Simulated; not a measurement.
# Cd6As4, PBE: a self-consistent calculation at fixed positions

Program: an electronic-structure code (development build), plane waves with its own PAW datasets. The cell is a known structure type with other elements put in, then strained and with its atoms displaced. It was generated, and needn't be a real material.

## Input

Lengths are in Å, energies in eV and positions fractional. Keys for the starting density, mixing and convergence are left out.

```yaml
crystal:
  lattice:
    - [6.552597, -0.003763, -0.003171]
    - [-0.003763, 6.534837, -0.006909]
    - [-0.003171, -0.006909, 6.525185]
  atoms:
    - { symbol: Cd, position: [0.991728, 0.500692, 0.530078] }
    - { symbol: Cd, position: [0.017269, 0.516633, 0.990308] }
    - { symbol: Cd, position: [0.509758, 0.985074, 0.493803] }
    - { symbol: Cd, position: [0.012358, 0.982795, 0.50391] }
    - { symbol: Cd, position: [0.496536, 0.004061, 0.99047] }
    - { symbol: Cd, position: [0.495782, 0.524552, 0.012421] }
    - { symbol: As, position: [0.256145, 0.247504, 0.235782] }
    - { symbol: As, position: [0.253574, 0.753979, 0.743779] }
    - { symbol: As, position: [0.756733, 0.787788, 0.242465] }
    - { symbol: As, position: [0.737631, 0.250562, 0.751702] }
kpoints:
  mp_grid: { grid: [3, 3, 3], shift: [0.0, 0.5, 0.0] }
magnetization:
  spin_polarized: false
scf:
  occupations: { method: fermi_dirac }
  lower_state_search: "off"
hamiltonian:
  pseudopotentials: { kind: paw }
  xc: pbe
basis:
  ecutwfc: 420
```

## Result

- Free energy: -68950.3495 eV per cell, -6895.0349 eV per atom (its zero depends on the PAW datasets)
- Energy extrapolated to zero smearing: -68950.3053 eV per cell
- Valence electrons: 180
- k-points at the start of the run: 14
- Spin: not polarised

Electrons near each atom are the smooth valence density's integral over a sphere (radii in Å: Cd 1.40, As 1.40). The spheres may overlap, only waves up to 11 Å⁻¹ are summed, and the values aren't ionic charges.

| Atom | Electrons |
|---|---|
| Cd 1 | 18.64 |
| Cd 2 | 18.65 |
| Cd 3 | 18.70 |
| Cd 4 | 18.68 |
| Cd 5 | 18.72 |
| Cd 6 | 18.65 |
| As 7 | 13.90 |
| As 8 | 14.03 |
| As 9 | 13.98 |
| As 10 | 13.92 |

Long-wave Fourier components of the smooth valence density, as its integral over the cell times exp(-iG·r), in electrons:

| h k l | d, Å | Re | Im |
|---|---|---|---|
| 1 0 0 | 6.553 | -1.47 | -2.21 |
| 0 1 0 | 6.535 | 3.84 | 7.49 |
| 0 0 1 | 6.525 | 1.70 | 3.95 |
| 1 -1 0 | 4.630 | -33.5 | 1.54 |
| 1 0 -1 | 4.626 | -32.7 | -7.27 |
| 1 1 0 | 4.624 | -32.2 | 4.70 |
| 0 1 -1 | 4.622 | -32.4 | 4.19 |
| 1 0 1 | 4.621 | -32.5 | 1.11 |
| 0 1 1 | 4.612 | -32.7 | -5.69 |
| 1 -1 1 | 3.777 | 4.59 | -47.1 |
| 1 1 -1 | 3.777 | -4.81 | -38.2 |
| 1 -1 -1 | 3.774 | -1.72 | 53.9 |
| 1 1 1 | 3.769 | 0.93 | 42.7 |
| 2 0 0 | 3.276 | 42.2 | -3.60 |

This state isn't known to be the ground state.
